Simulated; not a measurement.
# GeRu3B2, r2SCAN: a self-consistent calculation at fixed positions

Program: an electronic-structure code (development build), plane waves with its own PAW datasets. The cell is a known structure type with other elements put in, at an estimated volume. It was generated, and needn't be a real material.

## Input

Lengths are in Å, energies in eV and positions fractional. Keys for the starting density, mixing and convergence are left out.

```yaml
crystal:
  lattice:
    - [2.524059, 4.371797, 0.0]
    - [-2.524059, 4.371797, 0.0]
    - [0.0, 0.0, 3.158837]
  atoms:
    - { symbol: Ge, position: [0.0, 0.0, 0.0] }
    - { symbol: Ru, position: [0.5, 0.5, 0.5] }
    - { symbol: Ru, position: [0.5, 0.0, 0.5] }
    - { symbol: Ru, position: [0.0, 0.5, 0.5] }
    - { symbol: B, position: [0.3333, 0.3334, 0.0] }
    - { symbol: B, position: [0.6666, 0.6667, 0.0] }
kpoints:
  mp_grid: { grid: [4, 4, 6], shift: [0.0, 0.0, 0.0] }
magnetization:
  spin_polarized: false
scf:
  occupations: { method: fermi_dirac }
  lower_state_search: "off"
hamiltonian:
  pseudopotentials: { kind: paw }
  xc: r2scan
basis:
  ecutwfc: 500
```

## Result

- Free energy: -22285.6149 eV per cell, -3714.2692 eV per atom (its zero depends on the PAW datasets)
- Energy extrapolated to zero smearing: -22285.5322 eV per cell
- Valence electrons: 68
- k-points at the start of the run: 28
- Spin: not polarised

Electrons near each atom are the smooth valence density's integral over a sphere (radii in Å: Ge 1.40, Ru 1.40, B 1.15). The spheres may overlap, only waves up to 11 Å⁻¹ are summed, and the values aren't ionic charges.

| Atom | Electrons |
|---|---|
| Ge 1 | 12.72 |
| Ru 2 | 15.82 |
| Ru 3 | 15.82 |
| Ru 4 | 15.82 |
| B 5 | 3.31 |
| B 6 | 3.31 |

Long-wave Fourier components of the smooth valence density, as its integral over the cell times exp(-iG·r), in electrons:

| h k l | d, Å | Re | Im |
|---|---|---|---|
| 0 1 0 | 4.372 | -3.07 | 0.00 |
| 1 0 0 | 4.372 | -3.07 | 0.00 |
| 1 1 0 | 4.372 | -3.07 | 0.00 |
| 0 0 1 | 3.159 | -17.5 | 0.00 |
| 0 1 1 | 2.560 | 15.9 | 0.00 |
| 0 1 -1 | 2.560 | 15.9 | 0.00 |
| 1 0 1 | 2.560 | 15.9 | 0.00 |
| 1 0 -1 | 2.560 | 15.9 | 0.00 |
| 1 1 1 | 2.560 | 15.9 | 0.00 |
| 1 1 -1 | 2.560 | 15.9 | 0.00 |
| 1 -1 0 | 2.524 | 2.51 | 0.00 |
| 1 2 0 | 2.524 | 2.51 | 0.00 |
| 2 1 0 | 2.524 | 2.51 | 0.00 |
| 0 2 0 | 2.186 | 27.1 | 0.00 |

This state isn't known to be the ground state.
